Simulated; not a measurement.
# Rh2Sb2, LDA +U: a self-consistent calculation at fixed positions

Program: an electronic-structure code (development build), plane waves with its own PAW datasets. The cell is a known structure type with other elements put in, at an estimated volume. It was generated, and needn't be a real material.

## Input

Lengths are in Å, energies in eV and positions fractional. Keys for the starting density, mixing and convergence are left out.

```yaml
crystal:
  lattice:
    - [2.85017843, 2.85017843, 0.0]
    - [-2.85017843, 2.85017843, 0.0]
    - [0.0, 0.0, 5.70035686]
  atoms:
    - { symbol: Rh, position: [0.0, 0.0, 0.0], spin: 4.0 }
    - { symbol: Rh, position: [0.5, 0.5, 0.5], spin: 4.0 }
    - { symbol: Sb, position: [0.0, 0.0, 0.5] }
    - { symbol: Sb, position: [0.5, 0.5, 0.0] }
kpoints:
  mp_grid: { grid: [5, 5, 3], shift: [0.0, 0.0, 0.5] }
magnetization:
  spin_polarized: true
scf:
  occupations: { method: fermi_dirac, width: 0.0225 }
hamiltonian:
  pseudopotentials: { kind: paw }
  xc: lda
  hubbard:
    projectors: all-electron-ortho-atomic
    sites: [{ species: Rh, l: d, u_eff: 2.98 }]
basis:
  ecutwfc: 420
```

## Result

- Free energy: -25224.6390 eV per cell, -6306.1597 eV per atom (its zero depends on the PAW datasets)
- Energy extrapolated to zero smearing: -25224.6370 eV per cell
- Valence electrons: 64
- k-points at the start of the run: 12
- Spin: collinear
- Total spin moment of the cell: about 0.4 μB

Electrons near each atom are the smooth valence density's integral over a sphere (radii in Å: Rh 1.40, Sb 1.40). The spheres may overlap, only waves up to 11 Å⁻¹ are summed, and the values aren't ionic charges. The spin moments are the program's own, from other spheres that don't overlap.

| Atom | Electrons | Spin moment, μB |
|---|---|---|
| Rh 1 | 16.12 | 0.23 |
| Rh 2 | 16.12 | 0.23 |
| Sb 3 | 12.98 | -0.01 |
| Sb 4 | 12.98 | -0.01 |

Long-wave Fourier components of the smooth valence density, as its integral over the cell times exp(-iG·r), in electrons:

| h k l | d, Å | Re | Im |
|---|---|---|---|
| 0 1 1 | 3.291 | 4.17 | 0.00 |
| 0 1 -1 | 3.291 | 4.17 | 0.00 |
| 1 0 1 | 3.291 | 4.17 | 0.00 |
| 1 0 -1 | 3.291 | 4.17 | 0.00 |
| 0 0 2 | 2.850 | 37.4 | 0.00 |
| 1 1 0 | 2.850 | 37.3 | 0.00 |
| 1 -1 0 | 2.850 | 37.3 | 0.00 |
| 0 2 0 | 2.015 | 25.4 | 0.00 |
| 1 1 2 | 2.015 | 25.4 | 0.00 |
| 1 1 -2 | 2.015 | 25.4 | 0.00 |
| 1 -1 2 | 2.015 | 25.4 | 0.00 |
| 1 -1 -2 | 2.015 | 25.4 | 0.00 |
| 2 0 0 | 2.015 | 25.4 | 0.00 |
| 0 1 3 | 1.719 | 0.61 | 0.00 |

This state isn't known to be the ground state.
